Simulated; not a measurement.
# SrAl2Ge2, r2SCAN: a self-consistent calculation at fixed positions

Program: an electronic-structure code (development build), plane waves with its own PAW datasets. The cell is a known structure type with other elements put in, at an estimated volume. It was generated, and needn't be a real material.

## Input

Lengths are in Å, energies in eV and positions fractional. Keys for the starting density, mixing and convergence are left out.

```yaml
crystal:
  lattice:
    - [4.237016, 0.0, 0.0]
    - [-2.118508, 3.669368, 0.0]
    - [0.0, 0.0, 7.281733]
  atoms:
    - { symbol: Sr, position: [0.0, 0.0, 0.0] }
    - { symbol: Al, position: [0.3333, 0.6667, 0.6293] }
    - { symbol: Al, position: [0.6667, 0.3333, 0.3707] }
    - { symbol: Ge, position: [0.3333, 0.6667, 0.26217] }
    - { symbol: Ge, position: [0.6667, 0.3333, 0.73783] }
kpoints:
  mp_grid: { grid: [5, 5, 3], shift: [0.0, 0.0, 0.5] }
magnetization:
  spin_polarized: false
scf:
  occupations: { method: fermi_dirac }
  lower_state_search: "off"
hamiltonian:
  pseudopotentials: { kind: paw }
  xc: r2scan
basis:
  ecutwfc: 500
```

## Result

- Free energy: -13244.0776 eV per cell, -2648.8155 eV per atom (its zero depends on the PAW datasets)
- Energy extrapolated to zero smearing: -13244.0669 eV per cell
- Valence electrons: 44
- k-points at the start of the run: 24
- Spin: not polarised

Electrons near each atom are the smooth valence density's integral over a sphere (radii in Å: Sr 1.40, Al 1.40, Ge 1.40). The spheres may overlap, only waves up to 11 Å⁻¹ are summed, and the values aren't ionic charges.

| Atom | Electrons |
|---|---|
| Sr 1 | 8.10 |
| Al 2 | 2.04 |
| Al 3 | 2.04 |
| Ge 4 | 13.22 |
| Ge 5 | 13.22 |

Long-wave Fourier components of the smooth valence density, as its integral over the cell times exp(-iG·r), in electrons:

| h k l | d, Å | Re | Im |
|---|---|---|---|
| 0 0 1 | 7.282 | 3.36 | 0.00 |
| 0 1 0 | 3.669 | -6.11 | 0.00 |
| 1 0 0 | 3.669 | -6.11 | 0.00 |
| 1 -1 0 | 3.669 | -6.12 | 0.00 |
| 0 0 2 | 3.641 | -15.8 | 0.00 |
| 0 1 1 | 3.277 | 23.2 | 0.00 |
| 0 1 -1 | 3.277 | -10.6 | 0.00 |
| 1 0 1 | 3.277 | -10.6 | 0.00 |
| 1 0 -1 | 3.277 | 23.2 | 0.00 |
| 1 -1 1 | 3.277 | 23.2 | 0.00 |
| 1 -1 -1 | 3.277 | -10.5 | 0.00 |
| 0 1 2 | 2.584 | 10.5 | 0.00 |
| 0 1 -2 | 2.584 | 14.6 | 0.00 |
| 1 0 2 | 2.584 | 14.6 | 0.00 |

This state isn't known to be the ground state.
